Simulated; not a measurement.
# MnCo, LDA: a self-consistent calculation at fixed positions

Program: an electronic-structure code (development build), plane waves with its own PAW datasets. The cell is a known structure type with other elements put in, at an estimated volume, with no exact symmetry. It was generated, and needn't be a real material.

## Input

Lengths are in Å, energies in eV and positions fractional. Keys for the starting density, mixing and convergence are left out.

```yaml
crystal:
  lattice:
    - [2.58787525, -0.03896109, 0.03421418]
    - [0.02494949, 2.45612846, 0.04182669]
    - [-0.00890646, -0.13768162, 3.51994252]
  atoms:
    - { symbol: Mn, position: [0.009128012, 0.017162649, 0.987992379], spin: 2.87, spin_axis: [0.0, 0.0, 1.0] }
    - { symbol: Co, position: [0.495602831, 0.503355236, 0.510854017], spin: 1.91, spin_axis: [0.99962, 0.0, -0.02747] }
kpoints:
  mp_grid: { grid: [7, 7, 5], shift: [0.5, 0.0, 0.0] }
magnetization:
  noncollinear: true
  spin_orbit: false
scf:
  occupations: { method: fermi_dirac }
hamiltonian:
  pseudopotentials: { kind: paw }
  xc: lda
basis:
  ecutwfc: 420
```

## Result

The moments were held by a constraint that the input above leaves out: spin_locking {"lock_directions": true}.

- Free energy: -8903.8240 eV per cell, -4451.9120 eV per atom (its zero depends on the PAW datasets)
- Energy extrapolated to zero smearing: -8903.7726 eV per cell
- Valence electrons: 32
- k-points at the start of the run: 123
- Spin: spinor wavefunctions
- Total spin moment of the cell: about (0.0, 0.0, 0.9) μB

Electrons near each atom are the smooth valence density's integral over a sphere (radii in Å: Mn 1.40, Co 1.39). The spheres may overlap, only waves up to 11 Å⁻¹ are summed, and the values aren't ionic charges. The spin moments are the program's own, under a smooth weight round each atom that overlaps its neighbours', so an atom can show some of a neighbour's spin and they needn't add up to the total.

| Atom | Electrons | Spin moment (x, y, z), μB |
|---|---|---|
| Mn 1 | 15.01 | 0.00, 0.00, 0.84 |
| Co 2 | 17.11 | 0.00, 0.00, 0.02 |

Long-wave Fourier components of the smooth valence density, as its integral over the cell times exp(-iG·r), in electrons:

| h k l | d, Å | Re | Im |
|---|---|---|---|
| 0 0 1 | 3.522 | -2.18 | 1.79 |
| 1 0 0 | 2.588 | -2.20 | -0.86 |
| 0 1 0 | 2.456 | -2.23 | -0.74 |
| 1 0 1 | 2.097 | 17.7 | -0.26 |
| 1 0 -1 | 2.075 | 17.4 | -0.08 |
| 0 1 -1 | 2.036 | 17.0 | -0.92 |
| 0 1 1 | 1.994 | 16.8 | -1.08 |
| 1 -1 0 | 1.786 | 15.0 | 0.75 |
| 1 1 0 | 1.778 | 14.9 | -1.01 |
| 0 0 2 | 1.761 | 14.7 | -0.18 |
| 1 -1 1 | 1.608 | -2.00 | 0.86 |
| 1 1 -1 | 1.592 | -2.09 | -1.90 |
| 1 1 1 | 1.582 | -1.95 | -0.04 |
| 1 -1 -1 | 1.577 | -1.89 | -1.01 |
